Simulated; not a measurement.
# W2SbCuF8, PBE: a self-consistent calculation at fixed positions

Program: an electronic-structure code (development build), plane waves with its own PAW datasets. The cell is a known structure type with other elements put in, then strained and with its atoms displaced. It was generated, and needn't be a real material.

## Input

Lengths are in Å, energies in eV and positions fractional. Keys for the starting density, mixing and convergence are left out.

```yaml
crystal:
  lattice:
    - [6.120474, -0.033283, -0.005803]
    - [-2.155818, 5.889928, -0.056723]
    - [-0.156567, -2.207333, 4.640695]
  atoms:
    - { symbol: W, position: [0.04878, 0.616726, 0.410646] }
    - { symbol: W, position: [0.377726, 0.573562, 0.88781] }
    - { symbol: Sb, position: [0.696694, 0.096263, 0.646709] }
    - { symbol: Cu, position: [0.221757, 0.111268, 0.148687] }
    - { symbol: F, position: [0.156899, 0.80456, 0.179909] }
    - { symbol: F, position: [0.940369, 0.854189, 0.622864] }
    - { symbol: F, position: [0.804255, 0.364024, 0.123121] }
    - { symbol: F, position: [0.201497, 0.386993, 0.093125] }
    - { symbol: F, position: [0.49466, 0.364095, 0.644442] }
    - { symbol: F, position: [0.655463, 0.80295, 0.093197] }
    - { symbol: F, position: [0.046857, 0.406871, 0.624282] }
    - { symbol: F, position: [0.366804, 0.794626, 0.68328] }
kpoints:
  mp_grid: { grid: [3, 4, 4], shift: [0.0, 0.0, 0.5] }
magnetization:
  spin_polarized: false
scf:
  occupations: { method: fermi_dirac, width: 0.0409 }
  lower_state_search: "off"
hamiltonian:
  pseudopotentials: { kind: paw }
  xc: pbe
basis:
  ecutwfc: 420
```

## Result

- Free energy: -40333.5749 eV per cell, -3361.1312 eV per atom (its zero depends on the PAW datasets)
- Energy extrapolated to zero smearing: -40333.5258 eV per cell
- Valence electrons: 118
- k-points at the start of the run: 24
- Spin: not polarised

Electrons near each atom are the smooth valence density's integral over a sphere (radii in Å: W 1.40, Sb 1.40, Cu 1.40, F 0.96). The spheres may overlap, only waves up to 11 Å⁻¹ are summed, and the values aren't ionic charges.

| Atom | Electrons |
|---|---|
| W 1 | 13.50 |
| W 2 | 13.63 |
| Sb 3 | 12.96 |
| Cu 4 | 18.58 |
| F 5 | 6.78 |
| F 6 | 6.80 |
| F 7 | 6.82 |
| F 8 | 6.82 |
| F 9 | 6.82 |
| F 10 | 6.84 |
| F 11 | 6.79 |
| F 12 | 6.80 |

Long-wave Fourier components of the smooth valence density, as its integral over the cell times exp(-iG·r), in electrons:

| h k l | d, Å | Re | Im |
|---|---|---|---|
| 1 0 0 | 5.624 | 7.04 | -21.1 |
| 0 1 0 | 5.283 | -3.35 | 0.15 |
| 1 -1 0 | 4.941 | -6.08 | 4.96 |
| 0 1 -1 | 4.625 | 2.42 | 0.14 |
| 0 0 1 | 4.618 | 4.30 | -0.69 |
| 1 0 -1 | 3.973 | 5.16 | 2.93 |
| 1 -1 1 | 3.863 | -0.98 | -1.61 |
| 1 1 -1 | 3.338 | 17.4 | -39.6 |
| 1 0 1 | 3.268 | -22.4 | -29.6 |
| 1 1 0 | 3.263 | -0.64 | 6.76 |
| 1 -1 -1 | 3.034 | 35.1 | 10.9 |
| 2 -1 0 | 3.025 | -14.9 | -24.3 |
| 1 -2 1 | 2.987 | 16.1 | -30.1 |
| 0 2 -1 | 2.907 | 6.34 | -5.96 |

This state isn't known to be the ground state.
